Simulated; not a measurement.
# Sr2RuO4, PBE: a self-consistent calculation at fixed positions

Program: an electronic-structure code (development build), plane waves with its own PAW datasets. The cell matches entry 1008660 of the Crystallography Open Database, at 1.048 times its volume per atom.

## Input

Lengths are in Å, energies in eV and positions fractional. Keys for the starting density, mixing and convergence are left out.

```yaml
crystal:
  lattice:
    - [0.0, 3.924581, 0.0]
    - [3.924581, 0.0, 0.0]
    - [1.96229, 1.96229, -6.458131]
  atoms:
    - { symbol: Sr, position: [0.3526, 0.3526, 0.2948] }
    - { symbol: Sr, position: [0.6474, 0.6474, 0.7052] }
    - { symbol: Ru, position: [0.0, 0.0, 0.0] }
    - { symbol: O, position: [0.5, 0.0, 0.0] }
    - { symbol: O, position: [0.0, 0.5, 0.0] }
    - { symbol: O, position: [0.1625, 0.1625, 0.675] }
    - { symbol: O, position: [0.8375, 0.8375, 0.325] }
kpoints:
  mp_grid: { grid: [5, 5, 3], shift: [0.5, 0.5, 0.5] }
magnetization:
  spin_polarized: false
scf:
  occupations: { method: gaussian, width: 0.0123 }
  lower_state_search: "off"
hamiltonian:
  pseudopotentials: { kind: paw }
  xc: pbe
basis:
  ecutwfc: 420
```

## Result

- Free energy: -15241.5795 eV per cell, -2177.3685 eV per atom (its zero depends on the PAW datasets)
- Energy extrapolated to zero smearing: -15241.5791 eV per cell
- Valence electrons: 60
- k-points at the start of the run: 24
- Spin: not polarised

Electrons near each atom are the smooth valence density's integral over a sphere (radii in Å: Sr 1.40, Ru 1.40, O 0.95). The spheres may overlap, only waves up to 11 Å⁻¹ are summed, and the values aren't ionic charges.

| Atom | Electrons |
|---|---|
| Sr 1 | 8.07 |
| Sr 2 | 8.07 |
| Ru 3 | 15.69 |
| O 4 | 5.73 |
| O 5 | 5.73 |
| O 6 | 5.61 |
| O 7 | 5.61 |

Long-wave Fourier components of the smooth valence density, as its integral over the cell times exp(-iG·r), in electrons:

| h k l | d, Å | Re | Im |
|---|---|---|---|
| 0 0 1 | 6.458 | 15.7 | 0.00 |
| 0 1 0 | 3.755 | 9.50 | 0.00 |
| 0 1 1 | 3.755 | 9.50 | 0.00 |
| 1 0 0 | 3.755 | 9.50 | 0.00 |
| 1 0 1 | 3.755 | 9.50 | 0.00 |
| 0 0 2 | 3.229 | 5.21 | 0.00 |
| 0 1 2 | 2.900 | 8.65 | 0.00 |
| 0 1 -1 | 2.900 | 8.65 | 0.00 |
| 1 0 2 | 2.900 | 8.65 | 0.00 |
| 1 0 -1 | 2.900 | 8.65 | 0.00 |
| 1 1 1 | 2.775 | 17.4 | 0.00 |
| 1 -1 0 | 2.775 | 17.4 | 0.00 |
| 1 1 0 | 2.550 | -5.61 | 0.00 |
| 1 1 2 | 2.550 | -5.61 | 0.00 |

This state isn't known to be the ground state.
